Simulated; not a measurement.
# GeBaAg2Ca4F, r2SCAN: a self-consistent calculation at fixed positions

Program: an electronic-structure code (development build), plane waves with its own PAW datasets. The cell is a crystal's, with a point defect. It was generated, and needn't be a real material.

## Input

Lengths are in Å, energies in eV and positions fractional. Keys for the starting density, mixing and convergence are left out.

```yaml
crystal:
  lattice:
    - [-3.69121, 3.80451, 4.169967]
    - [3.630527, -3.66921, 3.999002]
    - [3.628616, 3.608384, -4.050898]
  atoms:
    - { symbol: Ge, position: [0.474139, 0.478036, 0.985673] }
    - { symbol: Ba, position: [0.03136, 0.007096, 0.030794] }
    - { symbol: Ag, position: [0.698154, 0.193446, 0.499341] }
    - { symbol: Ag, position: [0.307846, 0.803554, 0.513561] }
    - { symbol: Ca, position: [0.87241, 0.838652, 0.394377] }
    - { symbol: Ca, position: [0.447601, 0.4811, 0.615099] }
    - { symbol: Ca, position: [0.14209, 0.538203, 0.007041] }
    - { symbol: Ca, position: [0.548969, 0.156023, 0.022865] }
    - { symbol: F, position: [0.054534, 0.49084, 0.467489] }
kpoints:
  mp_grid: { grid: [3, 4, 4], shift: [0.5, 0.5, 0.0] }
magnetization:
  spin_polarized: false
scf:
  occupations: { method: gaussian, width: 0.0178 }
  lower_state_search: "off"
hamiltonian:
  pseudopotentials: { kind: paw }
  xc: r2scan
basis:
  ecutwfc: 500
```

## Result

- Free energy: -33567.9373 eV per cell, -3729.7708 eV per atom (its zero depends on the PAW datasets)
- Energy extrapolated to zero smearing: -33567.9370 eV per cell
- Valence electrons: 109
- k-points at the start of the run: 24
- Spin: not polarised

Electrons near each atom are the smooth valence density's integral over a sphere (radii in Å: Ge 1.40, Ba 1.40, Ag 1.40, Ca 1.40, F 0.96). The spheres may overlap, only waves up to 11 Å⁻¹ are summed, and the values aren't ionic charges.

| Atom | Electrons |
|---|---|
| Ge 1 | 13.44 |
| Ba 2 | 7.47 |
| Ag 3 | 18.11 |
| Ag 4 | 18.24 |
| Ca 5 | 8.58 |
| Ca 6 | 8.70 |
| Ca 7 | 8.69 |
| Ca 8 | 8.71 |
| F 9 | 6.69 |

Long-wave Fourier components of the smooth valence density, as its integral over the cell times exp(-iG·r), in electrons:

| h k l | d, Å | Re | Im |
|---|---|---|---|
| 1 0 0 | 5.578 | -15.6 | -5.97 |
| 1 0 -1 | 5.463 | -7.94 | 3.79 |
| 0 1 -1 | 5.400 | -14.0 | -2.12 |
| 0 1 0 | 5.387 | -7.83 | -1.23 |
| 1 -1 0 | 5.228 | -17.1 | 2.60 |
| 0 0 1 | 5.143 | -16.9 | -1.20 |
| 1 1 -1 | 4.083 | -13.9 | -1.60 |
| 1 -1 1 | 3.705 | 27.5 | -2.17 |
| 1 -1 -1 | 3.629 | 31.5 | -4.79 |
| 2 0 -1 | 3.271 | 31.3 | -13.2 |
| 1 1 0 | 3.217 | 28.1 | 22.7 |
| 1 1 -2 | 3.178 | 28.2 | 25.1 |
| 0 2 -1 | 3.167 | 28.2 | -14.8 |
| 2 -1 0 | 3.116 | 3.16 | 8.16 |

This state isn't known to be the ground state.
